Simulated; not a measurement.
# Tb4Tl2, PBE: a self-consistent calculation at fixed positions

Program: an electronic-structure code (development build), plane waves with its own PAW datasets. The cell matches entry 1540876 of the Crystallography Open Database, at 1.042 times its volume per atom.

## Input

Lengths are in Å, energies in eV and positions fractional. Keys for the starting density, mixing and convergence are left out.

```yaml
crystal:
  lattice:
    - [5.43668222, 0.0, 0.0]
    - [-2.71834111, 4.70830673, 0.0]
    - [0.0, 0.0, 6.75580262]
  atoms:
    - { symbol: Tb, position: [0.3333, 0.6667, 0.75] }
    - { symbol: Tb, position: [0.6666, 0.3333, 0.25] }
    - { symbol: Tl, position: [0.3333, 0.6667, 0.25] }
    - { symbol: Tl, position: [0.6666, 0.3333, 0.75] }
    - { symbol: Tb, position: [0.0, 0.0, 0.0] }
    - { symbol: Tb, position: [0.0, 0.0, 0.5] }
kpoints:
  mp_grid: { grid: [4, 4, 3], shift: [0.0, 0.0, 0.5] }
magnetization:
  spin_polarized: true
scf:
  occupations: { method: fermi_dirac }
hamiltonian:
  pseudopotentials: { kind: paw }
  xc: pbe
basis:
  ecutwfc: 420
```

## Result

- Free energy: -62665.2487 eV per cell, -10444.2081 eV per atom (its zero depends on the PAW datasets)
- Energy extrapolated to zero smearing: -62664.8306 eV per cell
- Valence electrons: 102
- k-points at the start of the run: 26 (the crystal's symmetry wasn't imposed)
- Spin: collinear
- Total spin moment of the cell: about 11.9 μB

Electrons near each atom are the smooth valence density's integral over a sphere (radii in Å: Tb 1.40, Tl 1.40). The spheres may overlap, only waves up to 11 Å⁻¹ are summed, and the values aren't ionic charges. The spin moments are the program's own, from other spheres that don't overlap.

| Atom | Electrons | Spin moment, μB |
|---|---|---|
| Tb 1 | 16.76 | 5.82 |
| Tb 2 | 16.76 | 5.82 |
| Tl 3 | 11.44 | -0.01 |
| Tl 4 | 11.44 | -0.01 |
| Tb 5 | 16.75 | -5.87 |
| Tb 6 | 16.75 | 5.91 |

Long-wave Fourier components of the smooth valence density, as its integral over the cell times exp(-iG·r), in electrons:

| h k l | d, Å | Re | Im |
|---|---|---|---|
| 0 1 0 | 4.708 | 5.09 | 0.00 |
| 1 0 0 | 4.708 | 5.08 | -0.01 |
| 1 -1 0 | 4.708 | 5.08 | -0.01 |
| 0 1 1 | 3.863 | -8.38 | 0.00 |
| 0 1 -1 | 3.863 | 8.38 | 0.00 |
| 1 0 1 | 3.863 | 8.38 | 0.00 |
| 1 0 -1 | 3.863 | -8.38 | 0.00 |
| 1 -1 1 | 3.863 | -8.38 | 0.00 |
| 1 -1 -1 | 3.863 | 8.38 | 0.00 |
| 0 0 2 | 3.378 | -15.7 | 0.00 |
| 0 1 2 | 2.745 | 38.3 | 0.00 |
| 0 1 -2 | 2.745 | 38.2 | 0.00 |
| 1 0 2 | 2.745 | 38.3 | 0.01 |
| 1 0 -2 | 2.745 | 38.3 | 0.01 |

This state isn't known to be the ground state. An open f shell has many self-consistent states, and a run often ends in a higher one.
